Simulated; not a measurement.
# K2LiAlF6, r2SCAN: a self-consistent calculation at fixed positions

Program: an electronic-structure code (development build), plane waves with its own PAW datasets. The cell is a slab in vacuum. It was generated, and needn't be a real material.

## Input

Lengths are in Å, energies in eV and positions fractional. Keys for the starting density, mixing and convergence are left out.

```yaml
crystal:
  lattice:
    - [5.446701, 0.0, 0.0]
    - [2.782602, 4.846709, 0.0]
    - [0.0, 0.0, 20.11576583]
  atoms:
    - { symbol: K, position: [0.512252, 0.536178, 0.57744587] }
    - { symbol: K, position: [0.899149, 0.859103, 0.47035297] }
    - { symbol: Li, position: [0.52749, 0.559516, 0.42255413] }
    - { symbol: Al, position: [0.189076, 0.216119, 0.51779631] }
    - { symbol: F, position: [0.499608, 0.019384, 0.57159885] }
    - { symbol: F, position: [0.33372, 0.372452, 0.48073035] }
    - { symbol: F, position: [0.92811, 0.335571, 0.47098476] }
    - { symbol: F, position: [0.069329, 0.992071, 0.5669] }
    - { symbol: F, position: [0.030029, 0.489798, 0.5769775] }
    - { symbol: F, position: [0.356945, 0.908507, 0.46911213] }
kpoints:
  mp_grid: { grid: [4, 4, 1], shift: [0.0, 0.0, 0.0] }
magnetization:
  spin_polarized: false
scf:
  occupations: { method: gaussian, width: 0.0162 }
  lower_state_search: "off"
hamiltonian:
  pseudopotentials: { kind: paw }
  xc: r2scan
efield:
  axis: 3
  dipole_correction: true
basis:
  ecutwfc: 500
```

## Result

- Free energy: -8701.6410 eV per cell, -870.1641 eV per atom (its zero depends on the PAW datasets)
- Energy extrapolated to zero smearing: -8701.6410 eV per cell
- Valence electrons: 66
- k-points at the start of the run: 10
- Spin: not polarised

Electrons near each atom are the smooth valence density's integral over a sphere (radii in Å: K 1.40, Li 1.40, Al 1.40, F 0.96). The spheres may overlap, only waves up to 11 Å⁻¹ are summed, and the values aren't ionic charges.

| Atom | Electrons |
|---|---|
| K 1 | 7.86 |
| K 2 | 7.90 |
| Li 3 | 2.72 |
| Al 4 | 6.49 |
| F 5 | 6.78 |
| F 6 | 6.86 |
| F 7 | 6.89 |
| F 8 | 6.77 |
| F 9 | 6.79 |
| F 10 | 6.81 |

Long-wave Fourier components of the smooth valence density, as the integral over the cell of the density times exp(-iG·r), in electrons:

| h k l | d, Å | Re | Im |
|---|---|---|---|
| 0 0 1 | 20.116 | -61.5 | 7.42 |
| 0 0 2 | 10.058 | 49.1 | -12.1 |
| 0 0 3 | 6.705 | -31.9 | 12.1 |
| 0 0 4 | 5.029 | 13.9 | -7.33 |
| 0 1 0 | 4.847 | 0.22 | -1.27 |
| 1 1 0 | 4.773 | -2.39 | -4.64 |
| 1 0 0 | 4.724 | 1.50 | -8.17 |
| 0 1 1 | 4.712 | -0.36 | 1.08 |
| 0 1 -1 | 4.712 | -0.86 | 1.80 |
| 1 1 1 | 4.644 | 2.72 | 3.21 |
| 1 1 -1 | 4.644 | 2.06 | 5.09 |
| 1 0 1 | 4.598 | -0.48 | 7.36 |
| 1 0 -1 | 4.598 | -3.05 | 8.21 |
| 0 1 2 | 4.366 | 1.13 | -1.47 |

This state isn't known to be the ground state.
